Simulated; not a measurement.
# La2Fe2P2O2, r2SCAN: a self-consistent calculation at fixed positions

Program: an electronic-structure code (development build), plane waves with its own PAW datasets. The cell is a known structure type with other elements put in, at an estimated volume. It was generated, and needn't be a real material.

## Input

Lengths are in Å, energies in eV and positions fractional. Keys for the starting density, mixing and convergence are left out.

```yaml
crystal:
  lattice:
    - [3.969068, 0.0, 0.0]
    - [0.0, 3.969068, 0.0]
    - [0.0, 0.0, 8.59737]
  atoms:
    - { symbol: La, position: [0.25, 0.25, 0.14154] }
    - { symbol: La, position: [0.75, 0.75, 0.85846] }
    - { symbol: Fe, position: [0.75, 0.25, 0.5] }
    - { symbol: Fe, position: [0.25, 0.75, 0.5] }
    - { symbol: P, position: [0.25, 0.25, 0.6512] }
    - { symbol: P, position: [0.75, 0.75, 0.3488] }
    - { symbol: O, position: [0.75, 0.25, 0.0] }
    - { symbol: O, position: [0.25, 0.75, 0.0] }
kpoints:
  mp_grid: { grid: [5, 5, 2], shift: [0.0, 0.0, 0.5] }
magnetization:
  spin_polarized: false
scf:
  occupations: { method: fermi_dirac }
  lower_state_search: "off"
hamiltonian:
  pseudopotentials: { kind: paw }
  xc: r2scan
basis:
  ecutwfc: 500
```

## Result

- Free energy: -24166.4814 eV per cell, -3020.8102 eV per atom (its zero depends on the PAW datasets)
- Energy extrapolated to zero smearing: -24166.4170 eV per cell
- Valence electrons: 76
- k-points at the start of the run: 6
- Spin: not polarised

Electrons near each atom are the smooth valence density's integral over a sphere (radii in Å: La 1.40, Fe 1.40, P 1.39, O 0.95). The spheres may overlap, only waves up to 11 Å⁻¹ are summed, and the values aren't ionic charges.

| Atom | Electrons |
|---|---|
| La 1 | 8.32 |
| La 2 | 8.32 |
| Fe 3 | 15.81 |
| Fe 4 | 15.81 |
| P 5 | 4.71 |
| P 6 | 4.71 |
| O 7 | 5.79 |
| O 8 | 5.79 |

Long-wave Fourier components of the smooth valence density, as its integral over the cell times exp(-iG·r), in electrons:

| h k l | d, Å | Re | Im |
|---|---|---|---|
| 0 0 1 | 8.597 | -12.1 | 0.00 |
| 0 0 2 | 4.299 | 32.9 | 0.00 |
| 0 1 1 | 3.604 | -4.12 | 0.00 |
| 0 1 -1 | 3.604 | 4.12 | 0.00 |
| 1 0 1 | 3.604 | -4.12 | 0.00 |
| 1 0 -1 | 3.604 | 4.12 | 0.00 |
| 0 1 2 | 2.916 | -10.7 | 0.00 |
| 0 1 -2 | 2.916 | 10.7 | 0.00 |
| 1 0 2 | 2.916 | -10.7 | 0.00 |
| 1 0 -2 | 2.916 | 10.7 | 0.00 |
| 0 0 3 | 2.866 | -16.9 | 0.00 |
| 1 1 0 | 2.807 | 20.5 | 0.00 |
| 1 -1 0 | 2.807 | -20.5 | 0.00 |
| 1 1 1 | 2.668 | -15.4 | 0.00 |

This state isn't known to be the ground state.
